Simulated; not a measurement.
# Au4Ba2P8As, r2SCAN: a self-consistent calculation at fixed positions

Program: an electronic-structure code (development build), plane waves with its own PAW datasets. The cell is a crystal's, with a point defect. It was generated, and needn't be a real material.

## Input

Lengths are in Å, energies in eV and positions fractional. Keys for the starting density, mixing and convergence are left out.

```yaml
crystal:
  lattice:
    - [-3.281356, 4.542941, -0.007861]
    - [3.275331, -0.023794, 11.074198]
    - [3.25866, 4.52626, -0.004685]
  atoms:
    - { symbol: Au, position: [0.296758, 0.582711, 0.963704] }
    - { symbol: Au, position: [0.983233, 0.931131, 0.29479] }
    - { symbol: Au, position: [0.721489, 0.422635, 0.038932] }
    - { symbol: Au, position: [0.048783, 0.070955, 0.701776] }
    - { symbol: Ba, position: [0.12386, 0.24713, 0.142894] }
    - { symbol: Ba, position: [0.866022, 0.752278, 0.906451] }
    - { symbol: P, position: [0.148584, 0.597324, 0.41242] }
    - { symbol: P, position: [0.48776, 0.601411, 0.505421] }
    - { symbol: P, position: [0.533124, 0.891215, 0.518123] }
    - { symbol: P, position: [0.406734, 0.922428, 0.119996] }
    - { symbol: P, position: [0.849159, 0.407409, 0.580918] }
    - { symbol: P, position: [0.499213, 0.401276, 0.50534] }
    - { symbol: P, position: [0.480172, 0.099223, 0.525112] }
    - { symbol: P, position: [0.586614, 0.085565, 0.896525] }
    - { symbol: As, position: [0.6236, 0.273264, 0.45603] }
kpoints:
  mp_grid: { grid: [4, 2, 4], shift: [0.5, 0.5, 0.5] }
magnetization:
  spin_polarized: false
scf:
  occupations: { method: gaussian, width: 0.1203 }
  lower_state_search: "off"
hamiltonian:
  pseudopotentials: { kind: paw }
  xc: r2scan
basis:
  ecutwfc: 500
```

## Result

- Free energy: -75517.5908 eV per cell, -5034.5061 eV per atom (its zero depends on the PAW datasets)
- Energy extrapolated to zero smearing: -75517.5707 eV per cell
- Valence electrons: 151
- k-points at the start of the run: 16
- Spin: not polarised

Electrons near each atom are the smooth valence density's integral over a sphere (radii in Å: Au 1.40, Ba 1.40, P 1.39, As 1.40). The spheres may overlap, only waves up to 11 Å⁻¹ are summed, and the values aren't ionic charges.

| Atom | Electrons |
|---|---|
| Au 1 | 17.95 |
| Au 2 | 18.06 |
| Au 3 | 17.99 |
| Au 4 | 18.03 |
| Ba 5 | 7.39 |
| Ba 6 | 7.32 |
| P 7 | 4.73 |
| P 8 | 4.77 |
| P 9 | 4.41 |
| P 10 | 4.96 |
| P 11 | 4.98 |
| P 12 | 6.22 |
| P 13 | 5.39 |
| P 14 | 4.93 |
| As 15 | 15.75 |

Long-wave Fourier components of the smooth valence density, as its integral over the cell times exp(-iG·r), in electrons:

| h k l | d, Å | Re | Im |
|---|---|---|---|
| 0 1 0 | 11.073 | -0.49 | -13.7 |
| 0 2 0 | 5.536 | 22.7 | 2.58 |
| 1 -1 0 | 5.173 | 11.5 | -12.5 |
| 1 0 0 | 5.168 | 7.57 | 6.46 |
| 0 0 1 | 5.148 | 4.33 | -4.61 |
| 0 1 1 | 5.146 | -22.1 | 14.6 |
| 1 0 1 | 4.535 | 8.75 | -6.76 |
| 1 -2 0 | 4.319 | 45.3 | -8.63 |
| 1 1 0 | 4.310 | 42.0 | 3.23 |
| 0 1 -1 | 4.303 | -24.5 | 12.0 |
| 0 2 1 | 4.299 | 39.2 | -0.15 |
| 1 -1 1 | 4.200 | -13.5 | 11.2 |
| 1 1 1 | 4.192 | 4.09 | -10.8 |
| 0 3 0 | 3.691 | 10.4 | 9.99 |

This state isn't known to be the ground state.
